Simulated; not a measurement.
# Cu2O4Cr2, r2SCAN +U: a self-consistent calculation at fixed positions

Program: an electronic-structure code (development build), plane waves with its own PAW datasets. The cell matches entry 8104065 of the Crystallography Open Database, at 1.013 times its volume per atom.

## Input

Lengths are in Å, energies in eV and positions fractional. Keys for the starting density, mixing and convergence are left out.

```yaml
crystal:
  lattice:
    - [2.98704731, 0.0, 0.0]
    - [-1.49352366, 2.58685931, 0.0]
    - [0.0, 0.0, 11.45001324]
  atoms:
    - { symbol: Cu, position: [0.3333, 0.6667, 0.25], spin: 1.0 }
    - { symbol: Cu, position: [0.6666, 0.3333, 0.75], spin: -1.0 }
    - { symbol: O, position: [0.3333, 0.6667, 0.0881] }
    - { symbol: O, position: [0.6666, 0.3333, 0.5881] }
    - { symbol: O, position: [0.3333, 0.6667, 0.4119] }
    - { symbol: O, position: [0.6667, 0.3334, 0.9119] }
    - { symbol: Cr, position: [0.0, 0.0, 0.0], spin: 3.0 }
    - { symbol: Cr, position: [0.0, 0.0, 0.5], spin: -3.0 }
kpoints:
  mp_grid: { grid: [7, 7, 2], shift: [0.0, 0.0, 0.5] }
magnetization:
  spin_polarized: true
scf:
  occupations: { method: fermi_dirac }
hamiltonian:
  pseudopotentials: { kind: paw }
  xc: r2scan
  hubbard:
    projectors: all-electron-ortho-atomic
    sites:
      - { species: Cr, l: d, u_eff: 5.57 }
      - { species: Cu, l: d, u_eff: 6.22 }
basis:
  ecutwfc: 500
```

## Result

- Free energy: -22298.5839 eV per cell, -2787.3230 eV per atom (its zero depends on the PAW datasets)
- Energy extrapolated to zero smearing: -22298.5839 eV per cell
- Valence electrons: 90
- k-points at the start of the run: 49
- Spin: collinear
- Total spin moment of the cell: about 0.0 μB

Electrons near each atom are the smooth valence density's integral over a sphere (radii in Å: Cu 1.40, O 0.95, Cr 1.40). The spheres may overlap, only waves up to 11 Å⁻¹ are summed, and the values aren't ionic charges. The spin moments are the program's own, from other spheres that don't overlap.

| Atom | Electrons | Spin moment, μB |
|---|---|---|
| Cu 1 | 18.96 | 0.00 |
| Cu 2 | 18.96 | 0.00 |
| O 3 | 5.83 | -0.05 |
| O 4 | 5.83 | 0.05 |
| O 5 | 5.83 | 0.05 |
| O 6 | 5.83 | -0.05 |
| Cr 7 | 13.90 | 2.54 |
| Cr 8 | 13.90 | -2.54 |

Long-wave Fourier components of the smooth valence density, as its integral over the cell times exp(-iG·r), in electrons:

| h k l | d, Å | Re | Im |
|---|---|---|---|
| 0 0 2 | 5.725 | -0.66 | 0.00 |
| 0 0 4 | 2.862 | 36.1 | 0.00 |
| 0 1 0 | 2.587 | -5.00 | 0.00 |
| 1 -1 0 | 2.587 | -5.01 | -0.01 |
| 1 0 0 | 2.587 | -5.01 | -0.01 |
| 0 1 1 | 2.523 | 30.4 | 0.00 |
| 0 1 -1 | 2.523 | -30.4 | 0.00 |
| 1 -1 1 | 2.523 | 30.4 | 0.01 |
| 1 -1 -1 | 2.523 | -30.4 | -0.01 |
| 1 0 1 | 2.523 | -30.4 | -0.01 |
| 1 0 -1 | 2.523 | 30.4 | 0.01 |
| 0 1 2 | 2.357 | 25.0 | 0.00 |
| 0 1 -2 | 2.357 | 25.0 | 0.00 |
| 1 -1 2 | 2.357 | 25.0 | 0.00 |

This state isn't known to be the ground state.
